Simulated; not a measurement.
# YS, a composed functional: a self-consistent calculation at fixed positions

Program: an electronic-structure code (development build), plane waves with its own PAW datasets. The cell is a crystal's, with a point defect. It was generated, and needn't be a real material.

## Input

Lengths are in Å, energies in eV and positions fractional. Keys for the starting density, mixing and convergence are left out.

```yaml
crystal:
  lattice:
    - [-0.003301, 2.789928, 2.800034]
    - [2.787503, 0.00474, 2.791992]
    - [2.795534, 2.789917, -0.00329]
  atoms:
    - { symbol: "Y", position: [0.514834, 0.517104, 0.512743] }
    - { symbol: S, position: [0.982134, 0.968912, 0.989719] }
kpoints:
  mp_grid: { grid: [3, 3, 3], shift: [0, 0, 0] }
magnetization:
  spin_polarized: false
scf:
  occupations: { method: fermi_dirac, width: 0.0163 }
hamiltonian:
  pseudopotentials: { kind: paw }
  xc: { exchange: pbesol, correlation: pbesol, exx: { coeff: 0.336 } }
basis:
  ecutwfc: 420
```

## Result

The hybrid ran on the mesh above. Its free energy and density were then corrected to a 6×6×6 mesh, by adding the change that a PBEsol run showed between the two meshes.

- Free energy: -4715.0862 eV per cell, -2357.5431 eV per atom (its zero depends on the PAW datasets)
- Valence electrons: 17
- k-points at the start of the run: 14
- Spin: not polarised

Electrons near each atom are the smooth valence density's integral over a sphere (radii in Å: Y 1.40, S 1.32). The spheres may overlap, only waves up to 11 Å⁻¹ are summed, and the values aren't ionic charges.

| Atom | Electrons |
|---|---|
| Y 1 | 8.93 |
| S 2 | 5.53 |

Long-wave Fourier components of the smooth valence density, as its integral over the cell times exp(-iG·r), in electrons:

| h k l | d, Å | Re | Im |
|---|---|---|---|
| 1 0 0 | 3.229 | -2.65 | 0.89 |
| 0 0 1 | 3.229 | -2.64 | 0.66 |
| 1 1 1 | 3.224 | -2.67 | 2.71 |
| 0 1 0 | 3.217 | -2.67 | 1.21 |
| 1 1 0 | 2.798 | 6.90 | -0.26 |
| 0 1 1 | 2.793 | 6.94 | -0.30 |
| 1 0 1 | 2.788 | 6.96 | -0.42 |
| 1 0 -1 | 1.981 | 3.50 | 0.00 |
| 2 1 1 | 1.976 | 3.24 | -0.63 |
| 1 1 2 | 1.975 | 3.26 | -0.63 |
| 0 1 -1 | 1.973 | 3.46 | 0.03 |
| 1 2 1 | 1.973 | 3.16 | -0.61 |
| 1 -1 0 | 1.971 | 3.46 | -0.03 |
| 2 1 0 | 1.689 | -1.64 | 0.60 |

This state isn't known to be the ground state.
